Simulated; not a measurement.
# K2CeH6, a composed functional: a self-consistent calculation at fixed positions

Program: an electronic-structure code (development build), plane waves with its own PAW datasets. The cell is a crystal's, with a point defect. It was generated, and needn't be a real material.

## Input

Lengths are in Å, energies in eV and positions fractional. Keys for the starting density, mixing and convergence are left out.

```yaml
crystal:
  lattice:
    - [-0.017817, 4.700251, 4.558032]
    - [4.521706, 0.044115, 4.4961]
    - [4.55657, 4.673183, 0.009251]
  atoms:
    - { symbol: K, position: [0.503581, 0.502417, 0.493122] }
    - { symbol: K, position: [0.738807, 0.751175, 0.764868] }
    - { symbol: Ce, position: [0.992138, 0.996623, 0.004738] }
    - { symbol: H, position: [0.796702, 0.202932, 0.20097] }
    - { symbol: H, position: [0.197852, 0.791779, 0.202709] }
    - { symbol: H, position: [0.201886, 0.797669, 0.802565] }
    - { symbol: H, position: [0.80006, 0.206604, 0.797863] }
    - { symbol: H, position: [0.203615, 0.194742, 0.790251] }
    - { symbol: H, position: [0.808327, 0.800478, 0.201191] }
kpoints:
  mp_grid: { grid: [4, 4, 4], shift: [0.0, 0.5, 0.5] }
magnetization:
  spin_polarized: false
scf:
  occupations: { method: fermi_dirac }
  lower_state_search: standard
hamiltonian:
  pseudopotentials: { kind: paw }
  xc: { exchange: r2scan, correlation: pbe }
basis:
  ecutwfc: 500
```

## Result

- Free energy: -9767.3062 eV per cell, -1085.2562 eV per atom (its zero depends on the PAW datasets)
- Energy extrapolated to zero smearing: -9767.3062 eV per cell
- Valence electrons: 36
- k-points at the start of the run: 32
- Spin: not polarised

Electrons near each atom are the smooth valence density's integral over a sphere (radii in Å: K 1.40, Ce 1.40, H 0.66). The spheres may overlap, only waves up to 11 Å⁻¹ are summed, and the values aren't ionic charges.

| Atom | Electrons |
|---|---|
| K 1 | 7.83 |
| K 2 | 7.79 |
| Ce 3 | 9.82 |
| H 4 | 0.75 |
| H 5 | 0.72 |
| H 6 | 0.75 |
| H 7 | 0.73 |
| H 8 | 0.73 |
| H 9 | 0.80 |

Long-wave Fourier components of the smooth valence density, as its integral over the cell times exp(-iG·r), in electrons:

| h k l | d, Å | Re | Im |
|---|---|---|---|
| 1 0 0 | 5.327 | 2.55 | 7.51 |
| 1 1 1 | 5.298 | 3.07 | -6.70 |
| 0 0 1 | 5.285 | 3.59 | 6.43 |
| 0 1 0 | 5.231 | 2.95 | 7.22 |
| 1 0 1 | 4.664 | 10.1 | 0.38 |
| 0 1 1 | 4.548 | 9.96 | 0.92 |
| 1 1 0 | 4.522 | 9.98 | -0.12 |
| 2 1 1 | 3.272 | 15.0 | 0.62 |
| 1 1 2 | 3.262 | 14.8 | -0.28 |
| 1 -1 0 | 3.250 | 14.7 | 0.42 |
| 1 0 -1 | 3.225 | 14.6 | 1.04 |
| 0 1 -1 | 3.222 | 14.6 | 0.42 |
| 1 2 1 | 3.188 | 14.6 | 0.06 |
| 2 0 1 | 2.810 | -0.68 | -4.46 |

This state isn't known to be the ground state.
